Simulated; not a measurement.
# SmPd, RPBE: a self-consistent calculation at fixed positions

Program: an electronic-structure code (development build), plane waves with its own PAW datasets. The cell is a known structure type with other elements put in, at an estimated volume. It was generated, and needn't be a real material.

## Input

Lengths are in Å, energies in eV and positions fractional. Keys for the starting density, mixing and convergence are left out.

```yaml
crystal:
  lattice:
    - [3.60908114, 0.0, 0.0]
    - [0.0, 3.60908114, 0.0]
    - [0.0, 0.0, 3.60908114]
  atoms:
    - { symbol: Sm, position: [0.0, 0.0, 0.0] }
    - { symbol: Pd, position: [0.5, 0.5, 0.5] }
kpoints:
  mp_grid: { grid: [5, 5, 5], shift: [0.0, 0.0, 0.0] }
magnetization:
  spin_polarized: false
scf:
  occupations: { method: fermi_dirac }
  lower_state_search: "off"
hamiltonian:
  pseudopotentials: { kind: paw }
  xc: rpbe
basis:
  ecutwfc: 420
```

## Result

- Free energy: -15232.5884 eV per cell, -7616.2942 eV per atom (its zero depends on the PAW datasets)
- Energy extrapolated to zero smearing: -15232.1908 eV per cell
- Valence electrons: 34
- k-points at the start of the run: 10
- Spin: not polarised

Electrons near each atom are the smooth valence density's integral over a sphere (radii in Å: Sm 1.40, Pd 1.40). The spheres may overlap, only waves up to 11 Å⁻¹ are summed, and the values aren't ionic charges.

| Atom | Electrons |
|---|---|
| Sm 1 | 13.69 |
| Pd 2 | 17.23 |

Long-wave Fourier components of the smooth valence density, as the integral over the cell of the density times exp(-iG·r), in electrons:

| h k l | d, Å | Re | Im |
|---|---|---|---|
| 0 0 1 | 3.609 | -3.13 | 0.00 |
| 0 1 0 | 3.609 | -3.13 | 0.00 |
| 1 0 0 | 3.609 | -3.13 | 0.00 |
| 0 1 1 | 2.552 | 17.3 | 0.00 |
| 0 1 -1 | 2.552 | 17.3 | 0.00 |
| 1 0 1 | 2.552 | 17.3 | 0.00 |
| 1 0 -1 | 2.552 | 17.3 | 0.00 |
| 1 1 0 | 2.552 | 17.3 | 0.00 |
| 1 -1 0 | 2.552 | 17.3 | 0.00 |
| 1 1 1 | 2.084 | -2.24 | 0.00 |
| 1 1 -1 | 2.084 | -2.24 | 0.00 |
| 1 -1 1 | 2.084 | -2.24 | 0.00 |
| 1 -1 -1 | 2.084 | -2.24 | 0.00 |
| 0 0 2 | 1.804 | 10.4 | 0.00 |

This state isn't known to be the ground state. Spin polarisation was switched off, and a magnetic state may lie much lower.
